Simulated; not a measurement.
# Pd4Ce2In2, r2SCAN +U: a self-consistent calculation at fixed positions

Program: an electronic-structure code (development build), plane waves with its own PAW datasets. The cell is strained, with displaced atoms. It was generated, and needn't be a real material.

## Input

Lengths are in Å, energies in eV and positions fractional. Keys for the starting density, mixing and convergence are left out.

```yaml
crystal:
  lattice:
    - [2.269478, 3.943367, 0.011002]
    - [-2.268356, 3.942719, 0.007032]
    - [0.00789, 0.020696, 9.008486]
  atoms:
    - { symbol: Pd, position: [0.349946, 0.303003, 0.576743] }
    - { symbol: Pd, position: [0.64518, 0.700061, 0.075724] }
    - { symbol: Pd, position: [0.34773, 0.333388, 0.911244] }
    - { symbol: Pd, position: [0.645626, 0.678254, 0.414966] }
    - { symbol: Ce, position: [0.315454, 0.3318, 0.239293] }
    - { symbol: Ce, position: [0.638135, 0.6737, 0.75374] }
    - { symbol: In, position: [0.000964, 0.986983, 0.997599] }
    - { symbol: In, position: [0.990914, 0.992247, 0.514256] }
kpoints:
  mp_grid: { grid: [5, 5, 2], shift: [0.5, 0.5, 0.0] }
magnetization:
  spin_polarized: true
scf:
  occupations: { method: fermi_dirac }
hamiltonian:
  pseudopotentials: { kind: paw }
  xc: r2scan
  hubbard:
    projectors: all-electron-ortho-atomic
    sites: [{ species: Ce, l: f, u_eff: 4.42 }]
basis:
  ecutwfc: 500
```

## Result

- Free energy: -52351.1861 eV per cell, -6543.8983 eV per atom (its zero depends on the PAW datasets)
- Energy extrapolated to zero smearing: -52351.1211 eV per cell
- Valence electrons: 122
- k-points at the start of the run: 26
- Spin: collinear
- Total spin moment of the cell: about 2.1 μB

Electrons near each atom are the smooth valence density's integral over a sphere (radii in Å: Pd 1.40, Ce 1.40, In 1.40). The spheres may overlap, only waves up to 11 Å⁻¹ are summed, and the values aren't ionic charges. The spin moments are the program's own, from other spheres that don't overlap.

| Atom | Electrons | Spin moment, μB |
|---|---|---|
| Pd 1 | 17.49 | 0.00 |
| Pd 2 | 17.52 | 0.00 |
| Pd 3 | 17.50 | -0.01 |
| Pd 4 | 17.42 | -0.01 |
| Ce 5 | 9.36 | 0.99 |
| Ce 6 | 9.40 | 0.99 |
| In 7 | 11.73 | 0.00 |
| In 8 | 11.69 | 0.00 |

Long-wave Fourier components of the smooth valence density, as its integral over the cell times exp(-iG·r), in electrons:

| h k l | d, Å | Re | Im |
|---|---|---|---|
| 0 0 1 | 9.008 | 0.85 | 1.73 |
| 0 0 2 | 4.504 | 35.3 | -0.10 |
| 1 1 0 | 3.943 | -16.0 | 0.93 |
| 1 0 0 | 3.934 | -21.7 | -1.13 |
| 0 1 0 | 3.933 | -9.72 | 1.89 |
| 1 1 1 | 3.618 | -12.1 | 3.22 |
| 1 0 1 | 3.610 | 10.8 | -0.62 |
| 1 1 -1 | 3.606 | 12.6 | -1.23 |
| 0 1 1 | 3.605 | 12.5 | 2.74 |
| 0 1 -1 | 3.603 | -13.9 | 1.98 |
| 1 0 -1 | 3.600 | -10.9 | 0.14 |
| 0 0 3 | 3.003 | -1.58 | 2.24 |
| 1 1 2 | 2.974 | 7.47 | 2.49 |
| 1 0 2 | 2.968 | 4.78 | -0.58 |

This state isn't known to be the ground state. An open f shell has many self-consistent states, and a run often ends in a higher one.
